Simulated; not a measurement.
# Au2Cr2S4, r2SCAN +U: a self-consistent calculation at fixed positions

Program: an electronic-structure code (development build), plane waves with its own PAW datasets. The cell is strained, with displaced atoms. It was generated, and needn't be a real material.

## Input

Lengths are in Å, energies in eV and positions fractional. Keys for the starting density, mixing and convergence are left out.

```yaml
crystal:
  lattice:
    - [5.195524, 3.015368, 0.046795]
    - [-1.776501, 3.092721, 0.017668]
    - [-1.724251, 1.102985, 7.272914]
  atoms:
    - { symbol: Au, position: [0.438821, 0.754283, 0.492601] }
    - { symbol: Au, position: [0.951532, 0.225645, 0.549383] }
    - { symbol: Cr, position: [0.183257, 0.474827, 0.016996] }
    - { symbol: Cr, position: [0.652567, 0.001544, 0.001421] }
    - { symbol: S, position: [0.466336, 0.589295, 0.812684] }
    - { symbol: S, position: [0.957082, 0.051617, 0.804191] }
    - { symbol: S, position: [0.351679, 0.911315, 0.157789] }
    - { symbol: S, position: [0.862664, 0.388426, 0.177791] }
kpoints:
  mp_grid: { grid: [3, 5, 3], shift: [0.0, 0.5, 0.0] }
magnetization:
  spin_polarized: true
scf:
  occupations: { method: fermi_dirac }
hamiltonian:
  pseudopotentials: { kind: paw }
  xc: r2scan
  hubbard: { projectors: atomic, sites: [{ species: Cr, l: d, u_eff: 3.9 }] }
basis:
  ecutwfc: 500
```

## Result

- Free energy: -36713.3238 eV per cell, -4589.1655 eV per atom (its zero depends on the PAW datasets)
- Energy extrapolated to zero smearing: -36713.3171 eV per cell
- Valence electrons: 90
- k-points at the start of the run: 23
- Spin: collinear
- Total spin moment of the cell: about 6.0 μB

Electrons near each atom are the smooth valence density's integral over a sphere (radii in Å: Au 1.40, Cr 1.40, S 1.32). The spheres may overlap, only waves up to 11 Å⁻¹ are summed, and the values aren't ionic charges. The spin moments are the program's own, from other spheres that don't overlap.

| Atom | Electrons | Spin moment, μB |
|---|---|---|
| Au 1 | 17.80 | -0.02 |
| Au 2 | 18.28 | -0.05 |
| Cr 3 | 13.52 | 2.90 |
| Cr 4 | 13.40 | 2.94 |
| S 5 | 5.52 | -0.16 |
| S 6 | 6.38 | -0.12 |
| S 7 | 5.69 | -0.15 |
| S 8 | 5.40 | -0.19 |

Long-wave Fourier components of the smooth valence density, as its integral over the cell times exp(-iG·r), in electrons:

| h k l | d, Å | Re | Im |
|---|---|---|---|
| 0 0 1 | 7.271 | 0.66 | 3.72 |
| 1 0 0 | 5.963 | -1.42 | -2.34 |
| 1 0 -1 | 4.912 | 0.86 | -4.51 |
| 1 0 1 | 4.359 | -4.77 | 4.18 |
| 0 0 2 | 3.635 | 36.5 | -10.3 |
| 0 1 1 | 3.472 | 1.63 | -0.31 |
| 0 1 0 | 3.456 | 3.08 | -1.20 |
| 1 0 -2 | 3.287 | -4.78 | 6.04 |
| 1 1 0 | 3.036 | 3.79 | -12.4 |
| 1 -1 -1 | 3.031 | 3.77 | -12.9 |
| 2 0 0 | 2.981 | 11.9 | 6.48 |
| 1 1 1 | 2.970 | -17.5 | 39.9 |
| 1 0 2 | 2.949 | -3.66 | -11.1 |
| 1 -1 0 | 2.946 | -15.0 | 40.1 |

This state isn't known to be the ground state.
